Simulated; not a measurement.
# Mn3ZnS, HSE06: a self-consistent calculation at fixed positions

Program: an electronic-structure code (development build), plane waves with its own PAW datasets. The cell is a known structure type with other elements put in, at an estimated volume. It was generated, and needn't be a real material.

## Input

Lengths are in Å, energies in eV and positions fractional. Keys for the starting density, mixing and convergence are left out.

```yaml
crystal:
  lattice:
    - [4.15174718, 0.0, 0.0]
    - [0.0, 4.15174718, 0.0]
    - [0.0, 0.0, 4.15174718]
  atoms:
    - { symbol: Mn, position: [0.0, 0.5, 0.5], spin: 4.5 }
    - { symbol: Mn, position: [0.5, 0.0, 0.5], spin: 4.5 }
    - { symbol: Mn, position: [0.5, 0.5, 0.0], spin: 4.5 }
    - { symbol: Zn, position: [0.0, 0.0, 0.0] }
    - { symbol: S, position: [0.5, 0.5, 0.5] }
kpoints:
  mp_grid: { grid: [4, 4, 4], shift: [0, 0, 0] }
magnetization:
  spin_polarized: true
scf:
  occupations: { method: fermi_dirac }
hamiltonian:
  pseudopotentials: { kind: paw }
  xc: hse06
basis:
  ecutwfc: 420
```

## Result

- Free energy: -15914.4053 eV per cell, -3182.8811 eV per atom (its zero depends on the PAW datasets)
- Energy extrapolated to zero smearing: -15914.3824 eV per cell
- Valence electrons: 63
- k-points at the start of the run: 10
- Spin: collinear
- Total spin moment of the cell: about 3.5 μB

Electrons near each atom are the smooth valence density's integral over a sphere (radii in Å: Mn 1.40, Zn 1.40, S 1.32). The spheres may overlap, only waves up to 11 Å⁻¹ are summed, and the values aren't ionic charges. The spin moments are the program's own, from other spheres that don't overlap.

| Atom | Electrons | Spin moment, μB |
|---|---|---|
| Mn 1 | 14.89 | 3.28 |
| Mn 2 | 14.89 | 3.28 |
| Mn 3 | 14.89 | -3.27 |
| Zn 4 | 11.15 | -0.06 |
| S 5 | 6.81 | -0.03 |

Long-wave Fourier components of the smooth valence density, as its integral over the cell times exp(-iG·r), in electrons:

| h k l | d, Å | Re | Im |
|---|---|---|---|
| 0 0 1 | 4.152 | -6.25 | 0.00 |
| 0 1 0 | 4.152 | -6.23 | 0.00 |
| 1 0 0 | 4.152 | -6.23 | 0.00 |
| 0 1 1 | 2.936 | 0.66 | 0.00 |
| 0 1 -1 | 2.936 | 0.66 | 0.00 |
| 1 0 1 | 2.936 | 0.66 | 0.00 |
| 1 0 -1 | 2.936 | 0.66 | 0.00 |
| 1 1 0 | 2.936 | 0.65 | 0.00 |
| 1 -1 0 | 2.936 | 0.65 | 0.00 |
| 1 1 1 | 2.397 | 32.2 | 0.00 |
| 1 1 -1 | 2.397 | 32.2 | 0.00 |
| 1 -1 1 | 2.397 | 32.2 | 0.00 |
| 1 -1 -1 | 2.397 | 32.2 | 0.00 |
| 0 0 2 | 2.076 | 31.1 | 0.00 |

This state isn't known to be the ground state.
